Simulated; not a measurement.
# Nd4S8Cu4, a composed functional: a self-consistent calculation at fixed positions

Program: an electronic-structure code (development build), plane waves with its own PAW datasets. The cell is strained, with displaced atoms. It was generated, and needn't be a real material.

## Input

Lengths are in Å, energies in eV and positions fractional. Keys for the starting density, mixing and convergence are left out.

```yaml
crystal:
  lattice:
    - [6.332203, -0.08466, 0.014529]
    - [-0.093173, 6.937589, 0.025296]
    - [-0.969432, 0.036965, 6.79686]
  atoms:
    - { symbol: Nd, position: [0.767368, 0.996568, 0.200459] }
    - { symbol: Nd, position: [0.172382, 0.525287, 0.294062] }
    - { symbol: Nd, position: [0.223418, 0.924329, 0.829998] }
    - { symbol: Nd, position: [0.791496, 0.402264, 0.644827] }
    - { symbol: S, position: [0.405229, 0.595419, 0.737543] }
    - { symbol: S, position: [0.573365, 0.106994, 0.762872] }
    - { symbol: S, position: [0.579504, 0.390271, 0.285878] }
    - { symbol: S, position: [0.390327, 0.90998, 0.236912] }
    - { symbol: Cu, position: [0.403349, 0.146376, 0.39895] }
    - { symbol: Cu, position: [0.630521, 0.643474, 0.032669] }
    - { symbol: Cu, position: [0.607349, 0.847578, 0.531144] }
    - { symbol: Cu, position: [0.393219, 0.323116, 0.940314] }
    - { symbol: S, position: [0.08549, 0.232968, 0.486691] }
    - { symbol: S, position: [0.906312, 0.712922, 0.987226] }
    - { symbol: S, position: [0.960884, 0.795613, 0.470609] }
    - { symbol: S, position: [0.081601, 0.259293, 0.955898] }
kpoints:
  mp_grid: { grid: [3, 3, 3], shift: [0.0, 0.5, 0.5] }
magnetization:
  spin_polarized: false
scf:
  occupations: { method: fermi_dirac, width: 0.0697 }
  lower_state_search: standard
hamiltonian:
  pseudopotentials: { kind: paw }
  xc: { exchange: r2scan, correlation: pbe }
basis:
  ecutwfc: 500
```

## Result

- Free energy: -63156.5069 eV per cell, -3947.2817 eV per atom (its zero depends on the PAW datasets)
- Energy extrapolated to zero smearing: -63156.1374 eV per cell
- Valence electrons: 180
- k-points at the start of the run: 14
- Spin: not polarised

Electrons near each atom are the smooth valence density's integral over a sphere (radii in Å: Nd 1.40, S 1.32, Cu 1.40). The spheres may overlap, only waves up to 11 Å⁻¹ are summed, and the values aren't ionic charges.

| Atom | Electrons |
|---|---|
| Nd 1 | 11.71 |
| Nd 2 | 11.61 |
| Nd 3 | 11.57 |
| Nd 4 | 11.58 |
| S 5 | 5.49 |
| S 6 | 5.58 |
| S 7 | 5.61 |
| S 8 | 5.86 |
| Cu 9 | 19.25 |
| Cu 10 | 19.20 |
| Cu 11 | 18.61 |
| Cu 12 | 18.98 |
| S 13 | 5.62 |
| S 14 | 5.99 |
| S 15 | 5.57 |
| S 16 | 5.68 |

Long-wave Fourier components of the smooth valence density, as its integral over the cell times exp(-iG·r), in electrons:

| h k l | d, Å | Re | Im |
|---|---|---|---|
| 0 1 0 | 6.936 | 3.81 | -2.03 |
| 0 0 1 | 6.799 | 0.22 | -6.56 |
| 1 0 0 | 6.269 | -42.0 | 1.53 |
| 1 0 -1 | 4.965 | -2.13 | -5.26 |
| 0 1 1 | 4.873 | -20.2 | -2.33 |
| 0 1 -1 | 4.838 | -22.4 | 6.74 |
| 1 -1 0 | 4.711 | 20.1 | -5.69 |
| 1 1 0 | 4.593 | -33.2 | 2.61 |
| 1 0 1 | 4.320 | -0.44 | -3.02 |
| 1 -1 -1 | 4.087 | 22.3 | -6.57 |
| 1 1 -1 | 3.989 | 0.54 | -12.9 |
| 1 -1 1 | 3.688 | 38.5 | -8.08 |
| 1 1 1 | 3.646 | 35.3 | 13.2 |
| 0 2 0 | 3.468 | -8.67 | 8.43 |

This state isn't known to be the ground state.
